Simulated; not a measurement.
# HSnGaCa, PBE: a self-consistent calculation at fixed positions

Program: an electronic-structure code (development build), plane waves with its own PAW datasets. The cell matches entry 4124019 of the Crystallography Open Database, at 1.009 times its volume per atom.

## Input

Lengths are in Å, energies in eV and positions fractional. Keys for the starting density, mixing and convergence are left out.

```yaml
crystal:
  lattice:
    - [2.198999, 3.808774, 0.0]
    - [-2.198999, 3.808774, 0.0]
    - [0.0, 0.0, 4.982399]
  atoms:
    - { symbol: H, position: [0.6667, 0.6666, 0.964] }
    - { symbol: Sn, position: [0.3333, 0.3334, 0.4465] }
    - { symbol: Ga, position: [0.6667, 0.6666, 0.6164] }
    - { symbol: Ca, position: [0.0, 0.0, 0.0] }
kpoints:
  mp_grid: { grid: [5, 5, 4], shift: [0.0, 0.0, 0.0] }
magnetization:
  spin_polarized: false
scf:
  occupations: { method: fermi_dirac }
  lower_state_search: "off"
hamiltonian:
  pseudopotentials: { kind: paw }
  xc: pbe
basis:
  ecutwfc: 420
```

## Result

- Free energy: -11641.4246 eV per cell, -2910.3561 eV per atom (its zero depends on the PAW datasets)
- Energy extrapolated to zero smearing: -11641.4199 eV per cell
- Valence electrons: 38
- k-points at the start of the run: 33
- Spin: not polarised

Electrons near each atom are the smooth valence density's integral over a sphere (radii in Å: H 0.66, Sn 1.40, Ga 1.40, Ca 1.40). The spheres may overlap, only waves up to 11 Å⁻¹ are summed, and the values aren't ionic charges.

| Atom | Electrons |
|---|---|
| H 1 | 0.64 |
| Sn 2 | 12.38 |
| Ga 3 | 12.20 |
| Ca 4 | 8.37 |

Long-wave Fourier components of the smooth valence density, as its integral over the cell times exp(-iG·r), in electrons:

| h k l | d, Å | Re | Im |
|---|---|---|---|
| 0 0 1 | 4.982 | -10.4 | 3.94 |
| 0 1 0 | 3.809 | -3.84 | 1.02 |
| 1 1 0 | 3.809 | -3.83 | -1.02 |
| 1 0 0 | 3.809 | -3.83 | 1.02 |
| 0 1 1 | 3.026 | 4.75 | -0.32 |
| 0 1 -1 | 3.026 | 20.3 | 3.16 |
| 1 1 1 | 3.026 | 20.3 | -3.16 |
| 1 1 -1 | 3.026 | 4.74 | 0.32 |
| 1 0 1 | 3.026 | 4.74 | -0.32 |
| 1 0 -1 | 3.026 | 20.3 | 3.16 |
| 0 0 2 | 2.491 | 11.5 | -3.63 |
| 1 2 0 | 2.199 | 17.9 | 0.00 |
| 1 -1 0 | 2.199 | 17.9 | 0.00 |
| 2 1 0 | 2.199 | 17.9 | 0.00 |

This state isn't known to be the ground state.
